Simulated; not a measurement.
# FeI2Li4Ir2In2, PBE: a self-consistent calculation at fixed positions

Program: an electronic-structure code (development build), plane waves with its own PAW datasets. The cell is a stack of two films. It was generated, and needn't be a real material.

## Input

Lengths are in Å, energies in eV and positions fractional. Keys for the starting density, mixing and convergence are left out.

```yaml
crystal:
  lattice:
    - [6.486767, 0.006056, -0.002668]
    - [0.003947, 4.233716, -0.004451]
    - [-0.003375, -0.008639, 8.194357]
  atoms:
    - { symbol: Fe, position: [0.700843, 0.89791, 0.072364] }
    - { symbol: I, position: [0.964668, 0.372874, 0.210352] }
    - { symbol: I, position: [0.457663, 0.83521, 0.342823] }
    - { symbol: Li, position: [0.804097, 0.594565, 0.550557] }
    - { symbol: Li, position: [0.321297, 0.11218, 0.836048] }
    - { symbol: Li, position: [0.348505, 0.596207, 0.554262] }
    - { symbol: Li, position: [0.808128, 0.1353, 0.842101] }
    - { symbol: Ir, position: [0.558407, 0.102501, 0.568652] }
    - { symbol: Ir, position: [0.055833, 0.629625, 0.859164] }
    - { symbol: In, position: [0.074, 0.133759, 0.553494] }
    - { symbol: In, position: [0.565703, 0.637718, 0.836961] }
kpoints:
  mp_grid: { grid: [3, 4, 3], shift: [0.0, 0.0, 0.5] }
magnetization:
  spin_polarized: false
scf:
  occupations: { method: fermi_dirac }
  lower_state_search: "off"
hamiltonian:
  pseudopotentials: { kind: paw }
  xc: pbe
basis:
  ecutwfc: 420
```

## Result

- Free energy: -55386.6246 eV per cell, -5035.1477 eV per atom (its zero depends on the PAW datasets)
- Energy extrapolated to zero smearing: -55386.4364 eV per cell
- Valence electrons: 122
- k-points at the start of the run: 19
- Spin: not polarised

Electrons near each atom are the smooth valence density's integral over a sphere (radii in Å: Fe 1.40, I 1.40, Li 1.40, Ir 1.40, In 1.40). The spheres may overlap, only waves up to 11 Å⁻¹ are summed, and the values aren't ionic charges.

| Atom | Electrons |
|---|---|
| Fe 1 | 15.38 |
| I 2 | 15.02 |
| I 3 | 15.46 |
| Li 4 | 2.89 |
| Li 5 | 2.91 |
| Li 6 | 3.62 |
| Li 7 | 3.17 |
| Ir 8 | 16.21 |
| Ir 9 | 15.62 |
| In 10 | 11.39 |
| In 11 | 11.61 |

Long-wave Fourier components of the smooth valence density, as its integral over the cell times exp(-iG·r), in electrons:

| h k l | d, Å | Re | Im |
|---|---|---|---|
| 0 0 1 | 8.194 | -2.71 | 4.50 |
| 1 0 0 | 6.487 | -5.37 | 13.5 |
| 1 0 -1 | 5.088 | 8.54 | 14.4 |
| 1 0 1 | 5.084 | 19.1 | 12.7 |
| 0 1 0 | 4.234 | 9.42 | 11.0 |
| 0 0 2 | 4.097 | 2.38 | 1.62 |
| 0 1 -1 | 3.765 | -11.8 | 22.6 |
| 0 1 1 | 3.758 | -15.9 | 11.9 |
| 1 1 0 | 3.548 | -24.7 | -10.4 |
| 1 -1 0 | 3.542 | -19.3 | 24.6 |
| 1 0 -2 | 3.465 | -22.2 | 10.7 |
| 1 0 2 | 3.463 | 6.90 | 0.30 |
| 1 1 -1 | 3.259 | 9.62 | 2.18 |
| 1 1 1 | 3.254 | -23.5 | 20.5 |

This state isn't known to be the ground state.
